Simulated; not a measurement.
# RuSr2H6, a composed functional: a self-consistent calculation at fixed positions

Program: an electronic-structure code (development build), plane waves with its own PAW datasets. The cell is strained, with displaced atoms. It was generated, and needn't be a real material.

## Input

Lengths are in Å, energies in eV and positions fractional. Keys for the starting density, mixing and convergence are left out.

```yaml
crystal:
  lattice:
    - [0.039584, 3.820496, 3.839888]
    - [3.752562, 0.052809, 3.826663]
    - [3.772157, 3.826866, 0.033213]
  atoms:
    - { symbol: Ru, position: [0.033185, 0.980555, 0.999514] }
    - { symbol: Sr, position: [0.288422, 0.2776, 0.153152] }
    - { symbol: Sr, position: [0.785663, 0.760563, 0.714088] }
    - { symbol: H, position: [0.81018, 0.189933, 0.290485] }
    - { symbol: H, position: [0.209315, 0.757691, 0.233421] }
    - { symbol: H, position: [0.164523, 0.798532, 0.773025] }
    - { symbol: H, position: [0.781366, 0.224018, 0.827506] }
    - { symbol: H, position: [0.171048, 0.235664, 0.81114] }
    - { symbol: H, position: [0.787498, 0.75009, 0.206759] }
kpoints:
  mp_grid: { grid: [4, 4, 4], shift: [0.5, 0.0, 0.5] }
magnetization:
  spin_polarized: false
scf:
  occupations: { method: fermi_dirac }
  lower_state_search: "off"
hamiltonian:
  pseudopotentials: { kind: paw }
  xc:
    exchange: { pbe: { weight: 1.0, kappa: 1.049, mu: 0.2186 } }
    correlation: { pbe: { weight: 1.0, beta: 0.0413 } }
basis:
  ecutwfc: 420
```

## Result

- Free energy: -13103.9286 eV per cell, -1455.9921 eV per atom (its zero depends on the PAW datasets)
- Energy extrapolated to zero smearing: -13103.9286 eV per cell
- Valence electrons: 42
- k-points at the start of the run: 32
- Spin: not polarised

Electrons near each atom are the smooth valence density's integral over a sphere (radii in Å: Ru 1.40, Sr 1.40, H 0.66). The spheres may overlap, only waves up to 11 Å⁻¹ are summed, and the values aren't ionic charges.

| Atom | Electrons |
|---|---|
| Ru 1 | 15.92 |
| Sr 2 | 8.09 |
| Sr 3 | 8.08 |
| H 4 | 0.67 |
| H 5 | 0.77 |
| H 6 | 0.76 |
| H 7 | 0.75 |
| H 8 | 0.80 |
| H 9 | 0.67 |

Long-wave Fourier components of the smooth valence density, as its integral over the cell times exp(-iG·r), in electrons:

| h k l | d, Å | Re | Im |
|---|---|---|---|
| 1 1 1 | 4.419 | 11.5 | -1.22 |
| 0 0 1 | 4.368 | 15.8 | 0.89 |
| 1 0 0 | 4.357 | 13.9 | -2.42 |
| 0 1 0 | 4.338 | 12.6 | 1.69 |
| 1 1 0 | 3.816 | 2.34 | 3.07 |
| 1 0 1 | 3.797 | 1.64 | -4.38 |
| 0 1 1 | 3.742 | 2.01 | -1.84 |
| 2 1 1 | 2.708 | 15.1 | -4.09 |
| 1 1 2 | 2.686 | 14.4 | 3.64 |
| 1 2 1 | 2.679 | 15.2 | -0.32 |
| 0 1 -1 | 2.675 | 14.0 | -3.14 |
| 1 0 -1 | 2.665 | 13.6 | -6.82 |
| 1 -1 0 | 2.645 | 14.8 | -3.54 |
| 2 2 1 | 2.311 | 7.09 | -1.42 |

This state isn't known to be the ground state.
